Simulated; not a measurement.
# Ti2Na2S4, PBE: a self-consistent calculation at fixed positions

Program: an electronic-structure code (development build), plane waves with its own PAW datasets. The cell is strained, with displaced atoms. It was generated, and needn't be a real material.

## Input

Lengths are in Å, energies in eV and positions fractional. Keys for the starting density, mixing and convergence are left out.

```yaml
crystal:
  lattice:
    - [4.976425, 2.90114, 0.081726]
    - [-1.79463, 3.136391, -0.04655]
    - [-1.599885, 1.051602, 6.900052]
  atoms:
    - { symbol: Ti, position: [0.978558, 0.997467, 0.015802] }
    - { symbol: Ti, position: [0.484996, 0.558974, 0.986042] }
    - { symbol: Na, position: [0.258716, 0.22368, 0.526654] }
    - { symbol: Na, position: [0.797599, 0.802306, 0.48997] }
    - { symbol: S, position: [0.165218, 0.550457, 0.838703] }
    - { symbol: S, position: [0.643321, 0.088128, 0.811859] }
    - { symbol: S, position: [0.325779, 0.862113, 0.177916] }
    - { symbol: S, position: [0.864126, 0.448734, 0.175034] }
kpoints:
  mp_grid: { grid: [3, 5, 3], shift: [0.5, 0.5, 0.5] }
magnetization:
  spin_polarized: true
  magnetic_field: -9.96
scf:
  occupations: { method: fermi_dirac }
hamiltonian:
  pseudopotentials: { kind: paw }
  xc: pbe
basis:
  ecutwfc: 420
```

## Result

- Free energy: -11588.0368 eV per cell, -1448.5046 eV per atom (its zero depends on the PAW datasets)
- Energy extrapolated to zero smearing: -11587.9471 eV per cell
- Valence electrons: 66
- k-points at the start of the run: 23
- Spin: collinear
- Total spin moment of the cell: about -0.9 μB

Electrons near each atom are the smooth valence density's integral over a sphere (radii in Å: Ti 1.40, Na 1.40, S 1.32). The spheres may overlap, only waves up to 11 Å⁻¹ are summed, and the values aren't ionic charges. The spin moments are the program's own, from other spheres that don't overlap.

| Atom | Electrons | Spin moment, μB |
|---|---|---|
| Ti 1 | 11.66 | -0.31 |
| Ti 2 | 11.70 | -0.19 |
| Na 3 | 8.25 | -0.01 |
| Na 4 | 8.23 | -0.01 |
| S 5 | 5.73 | 0.00 |
| S 6 | 5.59 | 0.00 |
| S 7 | 5.62 | 0.00 |
| S 8 | 5.65 | 0.00 |

Long-wave Fourier components of the smooth valence density, as its integral over the cell times exp(-iG·r), in electrons:

| h k l | d, Å | Re | Im |
|---|---|---|---|
| 0 0 1 | 6.933 | 14.3 | 0.65 |
| 1 0 0 | 5.726 | 2.26 | -0.97 |
| 1 0 -1 | 4.675 | -2.72 | 3.07 |
| 1 0 1 | 4.194 | 0.10 | -3.41 |
| 0 1 0 | 3.518 | 2.64 | 3.64 |
| 0 1 1 | 3.474 | -0.51 | 3.23 |
| 0 0 2 | 3.467 | 21.4 | -1.61 |
| 1 0 -2 | 3.122 | 4.18 | 3.00 |
| 1 1 0 | 3.042 | 1.50 | 2.62 |
| 1 -1 -1 | 3.000 | 0.63 | 4.96 |
| 1 -1 0 | 2.955 | 17.4 | 3.63 |
| 1 1 1 | 2.940 | 17.2 | -5.49 |
| 0 1 -1 | 2.883 | -6.30 | 3.94 |
| 2 0 0 | 2.863 | -1.74 | 7.55 |

This state isn't known to be the ground state.
